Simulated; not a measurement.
# In2P6, a composed functional: a self-consistent calculation at fixed positions

Program: an electronic-structure code (development build), plane waves with its own PAW datasets. The cell matches entry 1536650 of the Crystallography Open Database, at 1.014 times its volume per atom.

## Input

Lengths are in Å, energies in eV and positions fractional. Keys for the starting density, mixing and convergence are left out.

```yaml
crystal:
  lattice:
    - [3.74174759, 2.1602979, 3.31025864]
    - [-3.74174759, 2.1602979, 3.31025864]
    - [0.0, -4.32059579, 3.31025864]
  atoms:
    - { symbol: In, position: [0.2755, 0.2755, 0.2755] }
    - { symbol: In, position: [0.7245, 0.7245, 0.7245] }
    - { symbol: P, position: [0.7963, 0.2414, 0.7963] }
    - { symbol: P, position: [0.7963, 0.7963, 0.2414] }
    - { symbol: P, position: [0.2414, 0.7963, 0.7963] }
    - { symbol: P, position: [0.2037, 0.7586, 0.2037] }
    - { symbol: P, position: [0.7586, 0.2037, 0.2037] }
    - { symbol: P, position: [0.2037, 0.2037, 0.7586] }
kpoints:
  mp_grid: { grid: [4, 4, 4], shift: [0.5, 0.5, 0.5] }
magnetization:
  spin_polarized: false
scf:
  occupations: { method: fermi_dirac }
  lower_state_search: "off"
hamiltonian:
  pseudopotentials: { kind: paw }
  xc: { exchange: { rpw86: 0.87, b88: 0.13 }, correlation: pbe }
basis:
  ecutwfc: 420
```

## Result

- Free energy: -15889.6936 eV per cell, -1986.2117 eV per atom (its zero depends on the PAW datasets)
- Energy extrapolated to zero smearing: -15889.6721 eV per cell
- Valence electrons: 56
- k-points at the start of the run: 10
- Spin: not polarised

Electrons near each atom are the smooth valence density's integral over a sphere (radii in Å: In 1.40, P 1.39). The spheres may overlap, only waves up to 11 Å⁻¹ are summed, and the values aren't ionic charges.

| Atom | Electrons |
|---|---|
| In 1 | 11.45 |
| In 2 | 11.45 |
| P 3 | 4.70 |
| P 4 | 4.70 |
| P 5 | 4.70 |
| P 6 | 4.70 |
| P 7 | 4.70 |
| P 8 | 4.70 |

Long-wave Fourier components of the smooth valence density, as its integral over the cell times exp(-iG·r), in electrons:

| h k l | d, Å | Re | Im |
|---|---|---|---|
| 0 0 1 | 5.427 | 1.16 | 0.00 |
| 0 1 0 | 5.427 | 1.16 | 0.00 |
| 1 0 0 | 5.427 | 1.16 | 0.00 |
| 1 1 0 | 3.942 | -11.3 | 0.00 |
| 0 1 1 | 3.942 | -11.3 | 0.00 |
| 1 0 1 | 3.942 | -11.3 | 0.00 |
| 0 1 -1 | 3.742 | 13.2 | 0.00 |
| 1 0 -1 | 3.742 | 13.2 | 0.00 |
| 1 -1 0 | 3.742 | 13.2 | 0.00 |
| 1 1 1 | 3.310 | 14.0 | 0.00 |
| 1 1 -1 | 3.081 | -4.32 | 0.00 |
| 1 -1 1 | 3.081 | -4.32 | 0.00 |
| 1 -1 -1 | 3.081 | -4.32 | 0.00 |
| 0 0 2 | 2.714 | -20.6 | 0.00 |

This state isn't known to be the ground state.
